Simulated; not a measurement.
# Cu2F8Na4, a composed functional: a self-consistent calculation at fixed positions

Program: an electronic-structure code (development build), plane waves with its own PAW datasets. The cell is a slab in vacuum. It was generated, and needn't be a real material.

## Input

Lengths are in Å, energies in eV and positions fractional. Keys for the starting density, mixing and convergence are left out.

```yaml
crystal:
  lattice:
    - [9.293292, 0.0, 0.0]
    - [0.210922, 5.778586, 0.0]
    - [0.0, 0.0, 19.08070903]
  atoms:
    - { symbol: Cu, position: [0.990361, 0.057542, 0.54666629], spin: 1.0 }
    - { symbol: Cu, position: [0.510311, 0.508949, 0.54106556], spin: -1.0 }
    - { symbol: F, position: [0.466264, 0.230791, 0.46555464] }
    - { symbol: F, position: [0.960007, 0.226821, 0.44836338] }
    - { symbol: F, position: [0.543413, 0.739888, 0.44798634] }
    - { symbol: F, position: [0.049057, 0.796496, 0.4786366] }
    - { symbol: Na, position: [0.190031, 0.398984, 0.46109304] }
    - { symbol: Na, position: [0.686383, 0.124807, 0.4674211] }
    - { symbol: Na, position: [0.814716, 0.567418, 0.44547611] }
    - { symbol: Na, position: [0.312791, 0.914711, 0.46401173] }
    - { symbol: F, position: [0.186149, 0.155458, 0.55136387] }
    - { symbol: F, position: [0.684335, 0.403956, 0.55452389] }
    - { symbol: F, position: [0.840744, 0.894543, 0.53876123] }
    - { symbol: F, position: [0.327158, 0.659992, 0.54457855] }
kpoints:
  mp_grid: { grid: [2, 3, 1], shift: [0.5, 0.5, 0.0] }
magnetization:
  spin_polarized: true
scf:
  occupations: { method: fermi_dirac }
hamiltonian:
  pseudopotentials: { kind: paw }
  xc:
    exchange: { pbe: { weight: 1.0, kappa: 1.16, mu: 0.1444 } }
    correlation: lda
efield:
  axis: 3
  dipole_correction: true
  amplitude: -0.184
basis:
  ecutwfc: 420
```

## Result

- Free energy: -25704.0481 eV per cell, -1836.0034 eV per atom (its zero depends on the PAW datasets)
- Energy extrapolated to zero smearing: -25704.0245 eV per cell
- Valence electrons: 130
- k-points at the start of the run: 3
- Spin: collinear
- Total spin moment of the cell: about 0.1 μB

Electrons near each atom are the smooth valence density's integral over a sphere (radii in Å: Cu 1.40, F 0.96, Na 1.40). The spheres may overlap, only waves up to 11 Å⁻¹ are summed, and the values aren't ionic charges. The spin moments are the program's own, from other spheres that don't overlap.

| Atom | Electrons | Spin moment, μB |
|---|---|---|
| Cu 1 | 18.99 | 0.59 |
| Cu 2 | 18.91 | -0.57 |
| F 3 | 6.68 | -0.06 |
| F 4 | 6.68 | 0.04 |
| F 5 | 6.65 | -0.07 |
| F 6 | 6.66 | 0.12 |
| Na 7 | 8.23 | 0.00 |
| Na 8 | 8.36 | 0.00 |
| Na 9 | 8.15 | 0.00 |
| Na 10 | 8.34 | 0.00 |
| F 11 | 6.69 | 0.05 |
| F 12 | 6.75 | -0.06 |
| F 13 | 6.76 | 0.09 |
| F 14 | 6.69 | -0.06 |

Long-wave Fourier components of the smooth valence density, as the integral over the cell of the density times exp(-iG·r), in electrons:

| h k l | d, Å | Re | Im |
|---|---|---|---|
| 0 0 1 | 19.081 | -124 | 2.80 |
| 0 0 2 | 9.540 | 108 | -5.13 |
| 1 0 0 | 9.287 | 0.15 | 1.77 |
| 1 0 1 | 8.351 | 0.70 | -0.71 |
| 1 0 -1 | 8.351 | -0.71 | -2.07 |
| 1 0 2 | 6.655 | -1.55 | -0.93 |
| 1 0 -2 | 6.655 | 0.73 | 1.62 |
| 0 0 3 | 6.360 | -83.1 | 6.59 |
| 0 1 0 | 5.779 | 1.04 | -7.82 |
| 0 1 1 | 5.530 | -0.11 | 7.84 |
| 0 1 -1 | 5.530 | -2.41 | 6.81 |
| 1 0 3 | 5.248 | 2.10 | 2.84 |
| 1 0 -3 | 5.248 | -0.14 | -0.56 |
| 1 1 0 | 4.989 | 35.1 | -11.4 |

This state isn't known to be the ground state.
